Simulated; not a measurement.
# Mn4, PBE: a self-consistent calculation at fixed positions

Program: an electronic-structure code (development build), plane waves with its own PAW datasets. The cell is a known structure type with other elements put in, at an estimated volume. It was generated, and needn't be a real material.

## Input

Lengths are in Å, energies in eV and positions fractional. Keys for the starting density, mixing and convergence are left out.

```yaml
crystal:
  lattice:
    - [4.024401, 0.0, 0.0]
    - [0.0, 4.024401, 0.0]
    - [0.0, 0.0, 2.784291]
  atoms:
    - { symbol: Mn, position: [0.0, 0.0, 0.0] }
    - { symbol: Mn, position: [0.5, 0.5, 0.0] }
    - { symbol: Mn, position: [0.0, 0.5, 0.625] }
    - { symbol: Mn, position: [0.5, 0.0, 0.375] }
kpoints:
  mp_grid: { grid: [5, 5, 6], shift: [0.0, 0.0, 0.5] }
magnetization:
  spin_polarized: false
scf:
  occupations: { method: fermi_dirac }
  lower_state_search: "off"
hamiltonian:
  pseudopotentials: { kind: paw }
  xc: pbe
basis:
  ecutwfc: 420
```

## Result

- Free energy: -15594.5702 eV per cell, -3898.6425 eV per atom (its zero depends on the PAW datasets)
- Energy extrapolated to zero smearing: -15594.4730 eV per cell
- Valence electrons: 60
- k-points at the start of the run: 18
- Spin: not polarised

Electrons near each atom are the smooth valence density's integral over a sphere (radii in Å: Mn 1.40). The spheres may overlap, only waves up to 11 Å⁻¹ are summed, and the values aren't ionic charges.

| Atom | Electrons |
|---|---|
| Mn 1 | 15.22 |
| Mn 2 | 15.22 |
| Mn 3 | 15.19 |
| Mn 4 | 15.19 |

Long-wave Fourier components of the smooth valence density, as its integral over the cell times exp(-iG·r), in electrons:

| h k l | d, Å | Re | Im |
|---|---|---|---|
| 0 0 1 | 2.784 | 5.86 | 0.00 |
| 0 1 1 | 2.290 | 0.00 | -12.1 |
| 0 1 -1 | 2.290 | 0.00 | 12.1 |
| 1 0 1 | 2.290 | 0.00 | 12.1 |
| 1 0 -1 | 2.290 | 0.00 | -12.1 |
| 0 2 0 | 2.012 | 29.9 | 0.00 |
| 2 0 0 | 2.012 | 29.9 | 0.00 |
| 1 1 1 | 1.990 | 25.2 | 0.00 |
| 1 1 -1 | 1.990 | 25.2 | 0.00 |
| 1 -1 1 | 1.990 | 25.2 | 0.00 |
| 1 -1 -1 | 1.990 | 25.2 | 0.00 |
| 0 2 1 | 1.631 | 3.39 | 0.00 |
| 0 2 -1 | 1.631 | 3.39 | 0.00 |
| 2 0 1 | 1.631 | 3.39 | 0.00 |

This state isn't known to be the ground state.
